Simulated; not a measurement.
# Ge8Mo4, PBE: a self-consistent calculation at fixed positions

Program: an electronic-structure code (development build), plane waves with its own PAW datasets. The cell is a crystal's, with a point defect. It was generated, and needn't be a real material.

## Input

Lengths are in Å, energies in eV and positions fractional. Keys for the starting density, mixing and convergence are left out.

```yaml
crystal:
  lattice:
    - [6.50923, 0.095789, -0.046862]
    - [0.052115, 3.491662, 0.003752]
    - [-0.063403, 0.00933, 8.669178]
  atoms:
    - { symbol: Ge, position: [0.859621, 0.236871, 0.028491] }
    - { symbol: Ge, position: [0.643123, 0.81065, 0.525717] }
    - { symbol: Ge, position: [0.388287, 0.303641, 0.465118] }
    - { symbol: Ge, position: [0.139641, 0.738658, 0.963149] }
    - { symbol: Ge, position: [0.281024, 0.289327, 0.178759] }
    - { symbol: Mo, position: [0.265611, 0.741673, 0.660696] }
    - { symbol: Mo, position: [0.780495, 0.215317, 0.334027] }
    - { symbol: Mo, position: [0.739176, 0.809418, 0.832342] }
    - { symbol: Mo, position: [0.928636, 0.245974, 0.620272] }
    - { symbol: Ge, position: [0.527492, 0.787482, 0.134194] }
    - { symbol: Ge, position: [0.451326, 0.235528, 0.855101] }
    - { symbol: Ge, position: [0.082177, 0.760961, 0.387242] }
kpoints:
  mp_grid: { grid: [3, 5, 2], shift: [0.0, 0.0, 0.0] }
magnetization:
  spin_polarized: false
scf:
  occupations: { method: fermi_dirac, width: 0.0337 }
  lower_state_search: "off"
hamiltonian:
  pseudopotentials: { kind: paw }
  xc: pbe
basis:
  ecutwfc: 420
```

## Result

- Free energy: -54179.3200 eV per cell, -4514.9433 eV per atom (its zero depends on the PAW datasets)
- Energy extrapolated to zero smearing: -54179.3080 eV per cell
- Valence electrons: 168
- k-points at the start of the run: 16
- Spin: not polarised

Electrons near each atom are the smooth valence density's integral over a sphere (radii in Å: Ge 1.40, Mo 1.40). The spheres may overlap, only waves up to 11 Å⁻¹ are summed, and the values aren't ionic charges.

| Atom | Electrons |
|---|---|
| Ge 1 | 13.23 |
| Ge 2 | 13.53 |
| Ge 3 | 13.40 |
| Ge 4 | 13.07 |
| Ge 5 | 13.19 |
| Mo 6 | 12.81 |
| Mo 7 | 12.78 |
| Mo 8 | 12.83 |
| Mo 9 | 12.66 |
| Ge 10 | 13.11 |
| Ge 11 | 13.16 |
| Ge 12 | 13.18 |

Long-wave Fourier components of the smooth valence density, as its integral over the cell times exp(-iG·r), in electrons:

| h k l | d, Å | Re | Im |
|---|---|---|---|
| 0 0 1 | 8.668 | -3.88 | -0.16 |
| 1 0 0 | 6.507 | -6.17 | -1.28 |
| 1 0 -1 | 5.240 | 2.86 | -0.36 |
| 1 0 1 | 5.168 | -4.34 | -0.89 |
| 0 0 2 | 4.334 | 18.4 | 2.65 |
| 1 0 -2 | 3.632 | 11.6 | -0.75 |
| 1 0 2 | 3.583 | -0.33 | 7.73 |
| 0 1 0 | 3.490 | 7.17 | -0.49 |
| 2 0 0 | 3.253 | -9.87 | 7.82 |
| 0 1 1 | 3.241 | -8.91 | 0.67 |
| 0 1 -1 | 3.235 | 10.6 | -4.59 |
| 1 1 0 | 3.115 | 3.17 | 15.3 |
| 2 0 -1 | 3.061 | 4.15 | 2.17 |
| 1 -1 0 | 3.038 | -5.78 | 11.5 |

This state isn't known to be the ground state.
